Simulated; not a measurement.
# RbO2Yb, r2SCAN: a self-consistent calculation at fixed positions

Program: an electronic-structure code (development build), plane waves with its own PAW datasets. The cell is strained, with displaced atoms. It was generated, and needn't be a real material.

## Input

Lengths are in Å, energies in eV and positions fractional. Keys for the starting density, mixing and convergence are left out.

```yaml
crystal:
  lattice:
    - [1.777284, 2.907822, -0.09678]
    - [-1.691646, 2.858379, -0.081236]
    - [-0.057779, -2.115366, 6.324987]
  atoms:
    - { symbol: Rb, position: [0.009895, 0.960502, 0.978692] }
    - { symbol: O, position: [0.235984, 0.185337, 0.654155] }
    - { symbol: O, position: [0.809023, 0.759157, 0.326693] }
    - { symbol: Yb, position: [0.443091, 0.533303, 0.492575] }
kpoints:
  mp_grid: { grid: [6, 6, 3], shift: [0.5, 0.5, 0.0] }
magnetization:
  spin_polarized: false
scf:
  occupations: { method: fermi_dirac }
  lower_state_search: standard
hamiltonian:
  pseudopotentials: { kind: paw }
  xc: r2scan
basis:
  ecutwfc: 500
```

## Result

- Free energy: -18225.4841 eV per cell, -4556.3710 eV per atom (its zero depends on the PAW datasets)
- Energy extrapolated to zero smearing: -18225.3791 eV per cell
- Valence electrons: 45
- k-points at the start of the run: 54
- Spin: not polarised

Electrons near each atom are the smooth valence density's integral over a sphere (radii in Å: Rb 1.40, O 0.95, Yb 1.40). The spheres may overlap, only waves up to 11 Å⁻¹ are summed, and the values aren't ionic charges.

| Atom | Electrons |
|---|---|
| Rb 1 | 7.54 |
| O 2 | 5.78 |
| O 3 | 5.75 |
| Yb 4 | 22.53 |

Long-wave Fourier components of the smooth valence density, as the integral over the cell of the density times exp(-iG·r), in electrons:

| h k l | d, Å | Re | Im |
|---|---|---|---|
| 0 0 1 | 6.257 | -20.3 | -0.41 |
| 0 0 2 | 3.128 | 16.5 | 2.17 |
| 1 0 0 | 2.953 | -9.04 | -6.20 |
| 1 0 -1 | 2.898 | 10.8 | 5.84 |
| 0 1 0 | 2.887 | -9.74 | 4.63 |
| 1 1 -1 | 2.871 | -11.2 | -1.42 |
| 0 1 -1 | 2.820 | 10.7 | -4.50 |
| 1 1 0 | 2.705 | 11.1 | 2.67 |
| 1 1 -2 | 2.523 | 24.3 | -0.04 |
| 1 0 1 | 2.489 | 22.2 | 5.40 |
| 0 1 1 | 2.460 | 22.5 | 0.18 |
| 1 0 -2 | 2.394 | -5.29 | -6.06 |
| 0 1 -2 | 2.340 | -4.83 | 4.34 |
| 1 1 1 | 2.219 | -4.70 | -1.24 |

This state isn't known to be the ground state.
